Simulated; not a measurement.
# O4Na2Cu2, PBE: a self-consistent calculation at fixed positions

Program: an electronic-structure code (development build), plane waves with its own PAW datasets. The cell matches entry 1527508 of the Crystallography Open Database, at 1.038 times its volume per atom.

## Input

Lengths are in Å, energies in eV and positions fractional. Keys for the starting density, mixing and convergence are left out.

```yaml
crystal:
  lattice:
    - [2.78246821, 0.0, 0.0]
    - [-4.17406683, 5.31192218, 0.0]
    - [-2.78546534, -0.06798214, 6.43339457]
  atoms:
    - { symbol: O, position: [0.805, 0.23, 0.46] }
    - { symbol: O, position: [0.805, 0.23, 0.96] }
    - { symbol: O, position: [0.195, 0.77, 0.04] }
    - { symbol: O, position: [0.195, 0.77, 0.54] }
    - { symbol: Na, position: [0.5, 0.5, 0.25] }
    - { symbol: Na, position: [0.5, 0.5, 0.75] }
    - { symbol: Cu, position: [0.0, 0.0, 0.0] }
    - { symbol: Cu, position: [0.0, 0.0, 0.5] }
kpoints:
  mp_grid: { grid: [8, 4, 3], shift: [0.5, 0.5, 0.5] }
magnetization:
  spin_polarized: true
scf:
  occupations: { method: fermi_dirac }
hamiltonian:
  pseudopotentials: { kind: paw }
  xc: pbe
basis:
  ecutwfc: 420
```

## Result

- Free energy: -18490.8739 eV per cell, -2311.3592 eV per atom (its zero depends on the PAW datasets)
- Energy extrapolated to zero smearing: -18490.8629 eV per cell
- Valence electrons: 80
- k-points at the start of the run: 48
- Spin: collinear, with every site's spin moment under 0.01 μB

Electrons near each atom are the smooth valence density's integral over a sphere (radii in Å: O 0.95, Na 1.40, Cu 1.40). The spheres may overlap, only waves up to 11 Å⁻¹ are summed, and the values aren't ionic charges.

| Atom | Electrons |
|---|---|
| O 1 | 5.62 |
| O 2 | 5.62 |
| O 3 | 5.62 |
| O 4 | 5.62 |
| Na 5 | 8.45 |
| Na 6 | 8.45 |
| Cu 7 | 19.50 |
| Cu 8 | 19.50 |

Long-wave Fourier components of the smooth valence density, as its integral over the cell times exp(-iG·r), in electrons:

| h k l | d, Å | Re | Im |
|---|---|---|---|
| 0 1 0 | 5.312 | 21.1 | 0.00 |
| 0 0 2 | 3.217 | 32.1 | 0.00 |
| 0 1 -2 | 2.764 | 34.3 | 0.00 |
| 0 1 2 | 2.739 | 50.0 | 0.00 |
| 0 2 0 | 2.656 | 23.8 | 0.00 |
| 1 -1 -2 | 2.486 | 5.27 | 0.00 |
| 1 -2 0 | 2.485 | 5.27 | 0.00 |
| 1 -2 -2 | 2.481 | 24.7 | 0.00 |
| 1 -1 0 | 2.480 | 24.7 | 0.00 |
| 1 0 -2 | 2.076 | 43.9 | 0.00 |
| 1 -3 0 | 2.075 | 43.9 | 0.00 |
| 1 -3 -2 | 2.067 | 16.7 | 0.00 |
| 1 0 0 | 2.067 | 16.7 | 0.00 |
| 0 2 -2 | 2.059 | 0.33 | 0.00 |

This state isn't known to be the ground state.
